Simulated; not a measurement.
# Nb2P2S2, a composed functional: a self-consistent calculation at fixed positions

Program: an electronic-structure code (development build), plane waves with its own PAW datasets. The cell is a known structure type with other elements put in, at an estimated volume. It was generated, and needn't be a real material.

## Input

Lengths are in Å, energies in eV and positions fractional. Keys for the starting density, mixing and convergence are left out.

```yaml
crystal:
  lattice:
    - [0.0, 0.0, 4.688687]
    - [3.366985, 0.0, 0.0]
    - [1.683493, 5.995801, -2.344344]
  atoms:
    - { symbol: Nb, position: [0.6188, 0.8812, 0.2376], spin: 1.0 }
    - { symbol: Nb, position: [0.3812, 0.1188, 0.7624], spin: 1.0 }
    - { symbol: P, position: [0.221, 0.5, 0.0] }
    - { symbol: P, position: [0.779, 0.5, 0.0] }
    - { symbol: S, position: [0.211, 0.789, 0.422] }
    - { symbol: S, position: [0.789, 0.211, 0.578] }
kpoints:
  mp_grid: { grid: [3, 3, 2], shift: [0, 0, 0] }
magnetization:
  spin_polarized: true
scf:
  occupations: { method: fermi_dirac }
hamiltonian:
  pseudopotentials: { kind: paw }
  xc:
    exchange: pbe
    correlation: pbe
    exx: { coeff: 0.17, omega: 0.143 }
basis:
  ecutwfc: 420
```

## Result

The hybrid ran on the mesh above. Its free energy and density were then corrected to a 4×6×3 mesh, by adding the change that a PBE run showed between the two meshes.

- Free energy: -12429.2846 eV per cell, -2071.5474 eV per atom (its zero depends on the PAW datasets)
- Valence electrons: 48
- k-points at the start of the run: 10
- Spin: collinear, with every site's spin moment under 0.01 μB

Electrons near each atom are the smooth valence density's integral over a sphere (radii in Å: Nb 1.40, P 1.39, S 1.32). The spheres may overlap, only waves up to 11 Å⁻¹ are summed, and the values aren't ionic charges.

| Atom | Electrons |
|---|---|
| Nb 1 | 11.45 |
| Nb 2 | 11.45 |
| P 3 | 5.10 |
| P 4 | 5.10 |
| S 5 | 5.45 |
| S 6 | 5.45 |

Long-wave Fourier components of the smooth valence density, as its integral over the cell times exp(-iG·r), in electrons:

| h k l | d, Å | Re | Im |
|---|---|---|---|
| 0 0 1 | 5.996 | 0.79 | 0.00 |
| 1 0 0 | 4.367 | -10.6 | 0.00 |
| 1 0 -1 | 4.367 | -10.6 | 0.00 |
| 0 1 0 | 3.242 | 8.05 | 0.00 |
| 0 1 1 | 3.242 | 8.05 | 0.00 |
| 1 0 1 | 3.042 | 5.32 | 0.00 |
| 1 0 -2 | 3.042 | 5.32 | 0.00 |
| 0 0 2 | 2.998 | -6.71 | 0.00 |
| 1 -1 -1 | 2.735 | -8.22 | 0.00 |
| 1 1 0 | 2.735 | -8.22 | 0.00 |
| 0 1 2 | 2.575 | -11.6 | 0.00 |
| 0 1 -1 | 2.575 | -11.7 | 0.00 |
| 1 -1 0 | 2.488 | -4.33 | 0.00 |
| 1 1 1 | 2.488 | -4.33 | 0.00 |

This state isn't known to be the ground state.
